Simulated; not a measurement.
# Mo4S8Ga, r2SCAN: a self-consistent calculation at fixed positions

Program: an electronic-structure code (development build), plane waves with its own PAW datasets. The cell matches entry 1008242 of the Crystallography Open Database, at 1.007 times its volume per atom.

## Input

Lengths are in Å, energies in eV and positions fractional. Keys for the starting density, mixing and convergence are left out.

```yaml
crystal:
  lattice:
    - [0.0, 4.881537, 4.881537]
    - [4.881537, 0.0, 4.881537]
    - [4.881537, 4.881537, 0.0]
  atoms:
    - { symbol: Mo, position: [0.3974, 0.3974, 0.3974] }
    - { symbol: Mo, position: [0.8078, 0.3974, 0.3974] }
    - { symbol: Mo, position: [0.3974, 0.3974, 0.8078] }
    - { symbol: Mo, position: [0.3974, 0.8078, 0.3974] }
    - { symbol: S, position: [0.6343, 0.6343, 0.6343] }
    - { symbol: S, position: [0.0971, 0.6343, 0.6343] }
    - { symbol: S, position: [0.6343, 0.6343, 0.0971] }
    - { symbol: S, position: [0.6343, 0.0971, 0.6343] }
    - { symbol: S, position: [0.135, 0.135, 0.135] }
    - { symbol: S, position: [0.595, 0.135, 0.135] }
    - { symbol: S, position: [0.135, 0.135, 0.595] }
    - { symbol: S, position: [0.135, 0.595, 0.135] }
    - { symbol: Ga, position: [0.0, 0.0, 0.0] }
kpoints:
  mp_grid: { grid: [3, 3, 3], shift: [0.0, 0.0, 0.0] }
magnetization:
  spin_polarized: false
scf:
  occupations: { method: fermi_dirac }
  lower_state_search: "off"
hamiltonian:
  pseudopotentials: { kind: paw }
  xc: r2scan
basis:
  ecutwfc: 500
```

## Result

- Free energy: -30919.2502 eV per cell, -2378.4039 eV per atom (its zero depends on the PAW datasets)
- Energy extrapolated to zero smearing: -30919.1346 eV per cell
- Valence electrons: 117
- k-points at the start of the run: 4
- Spin: not polarised

Electrons near each atom are the smooth valence density's integral over a sphere (radii in Å: Mo 1.40, S 1.32, Ga 1.40). The spheres may overlap, only waves up to 11 Å⁻¹ are summed, and the values aren't ionic charges.

| Atom | Electrons |
|---|---|
| Mo 1 | 12.87 |
| Mo 2 | 12.87 |
| Mo 3 | 12.87 |
| Mo 4 | 12.87 |
| S 5 | 5.57 |
| S 6 | 5.57 |
| S 7 | 5.57 |
| S 8 | 5.57 |
| S 9 | 5.47 |
| S 10 | 5.47 |
| S 11 | 5.47 |
| S 12 | 5.47 |
| Ga 13 | 12.32 |

Long-wave Fourier components of the smooth valence density, as its integral over the cell times exp(-iG·r), in electrons:

| h k l | d, Å | Re | Im |
|---|---|---|---|
| 0 0 1 | 5.637 | -12.4 | -10.1 |
| 0 1 0 | 5.637 | -12.4 | -10.1 |
| 1 0 0 | 5.637 | -12.4 | -10.1 |
| 1 1 1 | 5.637 | -12.4 | 10.1 |
| 0 1 1 | 4.881 | 19.0 | 0.00 |
| 1 0 1 | 4.881 | 19.0 | 0.00 |
| 1 1 0 | 4.881 | 19.0 | 0.00 |
| 1 2 1 | 3.452 | 12.7 | 0.00 |
| 2 1 1 | 3.452 | 12.7 | 0.00 |
| 0 1 -1 | 3.452 | 12.7 | 0.00 |
| 1 0 -1 | 3.452 | 12.7 | 0.00 |
| 1 1 2 | 3.452 | 12.7 | 0.00 |
| 1 -1 0 | 3.452 | 12.7 | 0.00 |
| 0 1 2 | 2.944 | 15.7 | -10.2 |

This state isn't known to be the ground state.
